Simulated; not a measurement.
# Ni4W, PBE: a self-consistent calculation at fixed positions

Program: an electronic-structure code (development build), plane waves with its own PAW datasets. The cell is strained, with displaced atoms. It was generated, and needn't be a real material.

## Input

Lengths are in Å, energies in eV and positions fractional. Keys for the starting density, mixing and convergence are left out.

```yaml
crystal:
  lattice:
    - [-0.027697, 0.044469, 3.48267]
    - [2.992628, -2.892048, 1.683143]
    - [3.104045, 2.975769, -1.727811]
  atoms:
    - { symbol: Ni, position: [0.397314, 0.814888, 0.603211] }
    - { symbol: Ni, position: [0.192655, 0.389976, 0.796558] }
    - { symbol: Ni, position: [0.605409, 0.193196, 0.393475] }
    - { symbol: Ni, position: [0.806394, 0.601819, 0.20677] }
    - { symbol: W, position: [0.001852, 0.990586, 0.988294] }
kpoints:
  mp_grid: { grid: [6, 4, 4], shift: [0.0, 0.5, 0.0] }
magnetization:
  spin_polarized: false
scf:
  occupations: { method: fermi_dirac }
  lower_state_search: "off"
hamiltonian:
  pseudopotentials: { kind: paw }
  xc: pbe
basis:
  ecutwfc: 420
```

## Result

- Free energy: -33744.0212 eV per cell, -6748.8042 eV per atom (its zero depends on the PAW datasets)
- Energy extrapolated to zero smearing: -33743.9382 eV per cell
- Valence electrons: 86
- k-points at the start of the run: 48
- Spin: not polarised

Electrons near each atom are the smooth valence density's integral over a sphere (radii in Å: Ni 1.38, W 1.40). The spheres may overlap, only waves up to 11 Å⁻¹ are summed, and the values aren't ionic charges.

| Atom | Electrons |
|---|---|
| Ni 1 | 17.90 |
| Ni 2 | 17.90 |
| Ni 3 | 17.85 |
| Ni 4 | 17.86 |
| W 5 | 12.50 |

Long-wave Fourier components of the smooth valence density, as the integral over the cell of the density times exp(-iG·r), in electrons:

| h k l | d, Å | Re | Im |
|---|---|---|---|
| 0 0 1 | 4.303 | -5.98 | 0.39 |
| 0 1 0 | 4.184 | -2.97 | -0.34 |
| 0 1 1 | 3.047 | -6.11 | 1.50 |
| 1 0 -1 | 3.044 | -7.65 | -1.07 |
| 1 0 0 | 3.033 | -4.81 | 0.14 |
| 1 1 0 | 3.003 | -8.70 | -0.57 |
| 1 1 -1 | 2.967 | -7.44 | 1.05 |
| 0 1 -1 | 2.955 | -7.47 | -1.16 |
| 1 0 -2 | 2.156 | -4.59 | -1.39 |
| 0 0 2 | 2.152 | -8.78 | 1.16 |
| 1 1 1 | 2.151 | -3.54 | 0.03 |
| 1 -1 -1 | 2.149 | 48.4 | -0.77 |
| 1 0 1 | 2.144 | 48.5 | 0.15 |
| 1 -1 0 | 2.128 | -7.85 | -0.78 |

This state isn't known to be the ground state. Spin polarisation was switched off, and a magnetic state may lie much lower.
